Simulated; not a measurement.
# NpAs, r2SCAN: a self-consistent calculation at fixed positions

Program: an electronic-structure code (development build), plane waves with its own PAW datasets. The cell is a known structure type with other elements put in, at an estimated volume. It was generated, and needn't be a real material.

## Input

Lengths are in Å, energies in eV and positions fractional. Keys for the starting density, mixing and convergence are left out.

```yaml
crystal:
  lattice:
    - [0.0, 3.015611, 3.015611]
    - [3.015611, 0.0, 3.015611]
    - [3.015611, 3.015611, 0.0]
  atoms:
    - { symbol: Np, position: [0.0, 0.0, 0.0] }
    - { symbol: As, position: [0.25, 0.25, 0.25] }
kpoints:
  mp_grid: { grid: [5, 5, 5], shift: [0.0, 0.0, 0.0] }
magnetization:
  spin_polarized: false
scf:
  occupations: { method: fermi_dirac }
hamiltonian:
  pseudopotentials: { kind: paw }
  xc: r2scan
basis:
  ecutwfc: 500
```

## Result

- Free energy: -19435.0862 eV per cell, -9717.5431 eV per atom (its zero depends on the PAW datasets)
- Energy extrapolated to zero smearing: -19434.9465 eV per cell
- Valence electrons: 30
- k-points at the start of the run: 63 (the crystal's symmetry wasn't imposed)
- Spin: not polarised

Electrons near each atom are the smooth valence density's integral over a sphere (radii in Å: Np 1.40, As 1.40). The spheres may overlap, only waves up to 11 Å⁻¹ are summed, and the values aren't ionic charges.

| Atom | Electrons |
|---|---|
| Np 1 | 12.24 |
| As 2 | 14.72 |

Long-wave Fourier components of the smooth valence density, as the integral over the cell of the density times exp(-iG·r), in electrons:

| h k l | d, Å | Re | Im |
|---|---|---|---|
| 0 0 1 | 3.482 | 7.82 | -11.1 |
| 0 1 0 | 3.482 | 7.82 | -11.1 |
| 1 0 0 | 3.482 | 7.82 | -11.1 |
| 1 1 1 | 3.482 | 7.82 | 11.1 |
| 0 1 1 | 3.016 | -3.67 | 0.00 |
| 1 0 1 | 3.016 | -3.66 | 0.00 |
| 1 1 0 | 3.016 | -3.66 | 0.00 |
| 0 1 -1 | 2.132 | 11.1 | 0.00 |
| 1 0 -1 | 2.132 | 11.1 | 0.00 |
| 1 1 2 | 2.132 | 11.1 | 0.00 |
| 1 2 1 | 2.132 | 11.1 | 0.00 |
| 1 -1 0 | 2.132 | 11.1 | 0.00 |
| 2 1 1 | 2.132 | 11.1 | 0.00 |
| 0 1 2 | 1.819 | 2.08 | 6.35 |

This state isn't known to be the ground state.
